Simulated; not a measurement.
# Al3Ta, r2SCAN with spin-orbit coupling: a self-consistent calculation at fixed positions

Program: an electronic-structure code (development build), plane waves with its own PAW datasets. The cell is a crystal's, with a point defect. It was generated, and needn't be a real material.

## Input

Lengths are in Å, energies in eV and positions fractional. Keys for the starting density, mixing and convergence are left out.

```yaml
crystal:
  lattice:
    - [-0.077883, 3.773219, 0.082054]
    - [3.738549, -0.077883, 0.080747]
    - [1.74057, 1.756452, -4.115195]
  atoms:
    - { symbol: Al, position: [0.49761, 0.451065, 0.004587] }
    - { symbol: Al, position: [0.985327, 0.051353, 0.966541] }
    - { symbol: Ta, position: [0.713929, 0.215669, 0.517814] }
    - { symbol: Al, position: [0.21299, 0.77892, 0.505566] }
kpoints:
  mp_grid: { grid: [5, 5, 4], shift: [0.0, 0.0, 0.0] }
magnetization:
  noncollinear: true
  spin_orbit: true
scf:
  occupations: { method: gaussian, width: 0.0152 }
hamiltonian:
  pseudopotentials: { kind: paw_fr }
  xc: r2scan
basis:
  ecutwfc: 500
```

## Result

- Free energy: -11541.6015 eV per cell, -2885.4004 eV per atom (its zero depends on the PAW datasets)
- Energy extrapolated to zero smearing: -11541.6015 eV per cell
- Valence electrons: 22
- k-points at the start of the run: 51
- Spin: spinor wavefunctions, with every site's spin moment under 0.01 μB

Electrons near each atom are the smooth valence density's integral over a sphere (radii in Å: Al 1.40, Ta 1.40). The spheres may overlap, only waves up to 11 Å⁻¹ are summed, and the values aren't ionic charges.

| Atom | Electrons |
|---|---|
| Al 1 | 2.55 |
| Al 2 | 2.60 |
| Ta 3 | 11.55 |
| Al 4 | 2.60 |

Long-wave Fourier components of the smooth valence density, as its integral over the cell times exp(-iG·r), in electrons:

| h k l | d, Å | Re | Im |
|---|---|---|---|
| 0 0 1 | 4.191 | -7.64 | 1.34 |
| 1 0 0 | 3.496 | -1.57 | 6.87 |
| 0 1 0 | 3.468 | 1.89 | -7.34 |
| 1 0 1 | 3.380 | 0.66 | -6.46 |
| 0 1 1 | 3.356 | -0.96 | 6.35 |
| 1 -1 0 | 2.711 | -5.55 | -0.17 |
| 1 1 1 | 2.597 | -4.91 | -1.69 |
| 1 0 -1 | 2.294 | 1.44 | -4.11 |
| 0 1 -1 | 2.286 | -1.44 | 4.04 |
| 1 -1 -1 | 2.276 | 4.31 | 0.54 |
| 1 -1 1 | 2.276 | 4.33 | -0.45 |
| 1 1 0 | 2.271 | 3.92 | 1.86 |
| 1 0 2 | 2.197 | -0.02 | 4.00 |
| 0 1 2 | 2.191 | -0.03 | -4.02 |

This state isn't known to be the ground state.
